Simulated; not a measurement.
# Si3YO6, PBE: a self-consistent calculation at fixed positions

Program: an electronic-structure code (development build), plane waves with its own PAW datasets. The cell is a known structure type with other elements put in, at an estimated volume. It was generated, and needn't be a real material.

## Input

Lengths are in Å, energies in eV and positions fractional. Keys for the starting density, mixing and convergence are left out.

```yaml
crystal:
  lattice:
    - [3.855197, 2.705031, 0.0]
    - [3.855197, -2.705031, 0.0]
    - [1.89869, 0.0, -6.791183]
  atoms:
    - { symbol: Si, position: [0.709, 0.291, 0.5] }
    - { symbol: Si, position: [0.308, 0.196, 0.306] }
    - { symbol: Si, position: [0.804, 0.692, 0.694] }
    - { symbol: "Y", position: [0.0, 0.0, 0.0] }
    - { symbol: O, position: [0.395, 0.313, 0.451] }
    - { symbol: O, position: [0.687, 0.605, 0.549] }
    - { symbol: O, position: [0.498, 0.086, 0.124] }
    - { symbol: O, position: [0.914, 0.502, 0.876] }
    - { symbol: O, position: [0.793, 0.023, 0.684] }
    - { symbol: O, position: [0.977, 0.207, 0.316] }
kpoints:
  mp_grid: { grid: [4, 4, 3], shift: [0.0, 0.0, 0.5] }
magnetization:
  spin_polarized: false
scf:
  occupations: { method: fermi_dirac, width: 0.0424 }
  lower_state_search: "off"
hamiltonian:
  pseudopotentials: { kind: paw }
  xc: pbe
basis:
  ecutwfc: 420
```

## Result

- Free energy: -9161.8355 eV per cell, -916.1836 eV per atom (its zero depends on the PAW datasets)
- Energy extrapolated to zero smearing: -9161.8244 eV per cell
- Valence electrons: 59
- k-points at the start of the run: 17
- Spin: not polarised

Electrons near each atom are the smooth valence density's integral over a sphere (radii in Å: Si 1.40, Y 1.40, O 0.95). The spheres may overlap, only waves up to 11 Å⁻¹ are summed, and the values aren't ionic charges.

| Atom | Electrons |
|---|---|
| Si 1 | 8.05 |
| Si 2 | 8.32 |
| Si 3 | 8.32 |
| Y 4 | 8.76 |
| O 5 | 6.15 |
| O 6 | 6.15 |
| O 7 | 5.91 |
| O 8 | 5.91 |
| O 9 | 6.07 |
| O 10 | 6.07 |

Long-wave Fourier components of the smooth valence density, as its integral over the cell times exp(-iG·r), in electrons:

| h k l | d, Å | Re | Im |
|---|---|---|---|
| 0 0 1 | 6.791 | -3.04 | 0.00 |
| 1 0 0 | 4.373 | 6.25 | 11.8 |
| 0 1 0 | 4.373 | 6.25 | -11.8 |
| 1 0 1 | 3.974 | -1.44 | 1.48 |
| 0 1 1 | 3.974 | -1.44 | -1.48 |
| 1 1 0 | 3.713 | -2.40 | 0.00 |
| 1 1 1 | 3.704 | -0.93 | 0.00 |
| 0 1 -1 | 3.437 | 18.7 | 7.64 |
| 1 0 -1 | 3.437 | 18.7 | -7.64 |
| 0 0 2 | 3.396 | 6.52 | 0.00 |
| 1 1 -1 | 2.941 | 1.53 | 0.00 |
| 1 1 2 | 2.929 | 8.54 | 0.00 |
| 0 1 2 | 2.915 | 2.14 | -8.01 |
| 1 0 2 | 2.915 | 2.14 | 8.01 |

This state isn't known to be the ground state.
